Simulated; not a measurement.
# CmO, PBE: a self-consistent calculation at fixed positions

Program: an electronic-structure code (development build), plane waves with its own PAW datasets. The cell matches entry 1528054 of the Crystallography Open Database, at 0.989 times its volume per atom.

## Input

Lengths are in Å, energies in eV and positions fractional. Keys for the starting density, mixing and convergence are left out.

```yaml
crystal:
  lattice:
    - [0.0, 2.536277, 2.536277]
    - [2.536277, 0.0, 2.536277]
    - [2.536277, 2.536277, 0.0]
  atoms:
    - { symbol: Cm, position: [0.0, 0.0, 0.0] }
    - { symbol: O, position: [0.5, 0.5, 0.5] }
kpoints:
  mp_grid: { grid: [6, 6, 6], shift: [0.0, 0.0, 0.0] }
magnetization:
  spin_polarized: false
scf:
  occupations: { method: fermi_dirac }
  lower_state_search: "off"
hamiltonian:
  pseudopotentials: { kind: paw }
  xc: pbe
basis:
  ecutwfc: 420
```

## Result

- Free energy: -16760.2620 eV per cell, -8380.1310 eV per atom (its zero depends on the PAW datasets)
- Energy extrapolated to zero smearing: -16760.0201 eV per cell
- Valence electrons: 24
- k-points at the start of the run: 16
- Spin: not polarised

Electrons near each atom are the smooth valence density's integral over a sphere (radii in Å: Cm 1.40, O 0.95). The spheres may overlap, only waves up to 11 Å⁻¹ are summed, and the values aren't ionic charges.

| Atom | Electrons |
|---|---|
| Cm 1 | 15.53 |
| O 2 | 5.58 |

Long-wave Fourier components of the smooth valence density, as its integral over the cell times exp(-iG·r), in electrons:

| h k l | d, Å | Re | Im |
|---|---|---|---|
| 0 0 1 | 2.929 | 5.03 | 0.00 |
| 0 1 0 | 2.929 | 5.03 | 0.00 |
| 1 0 0 | 2.929 | 5.03 | 0.00 |
| 1 1 1 | 2.929 | 5.03 | 0.00 |
| 0 1 1 | 2.536 | 11.9 | 0.00 |
| 1 0 1 | 2.536 | 11.9 | 0.00 |
| 1 1 0 | 2.536 | 11.9 | 0.00 |
| 0 1 -1 | 1.793 | 6.90 | 0.00 |
| 1 0 -1 | 1.793 | 6.90 | 0.00 |
| 1 1 2 | 1.793 | 6.90 | 0.00 |
| 1 2 1 | 1.793 | 6.90 | 0.00 |
| 1 -1 0 | 1.793 | 6.90 | 0.00 |
| 2 1 1 | 1.793 | 6.90 | 0.00 |
| 0 1 2 | 1.529 | 1.10 | 0.00 |

This state isn't known to be the ground state.
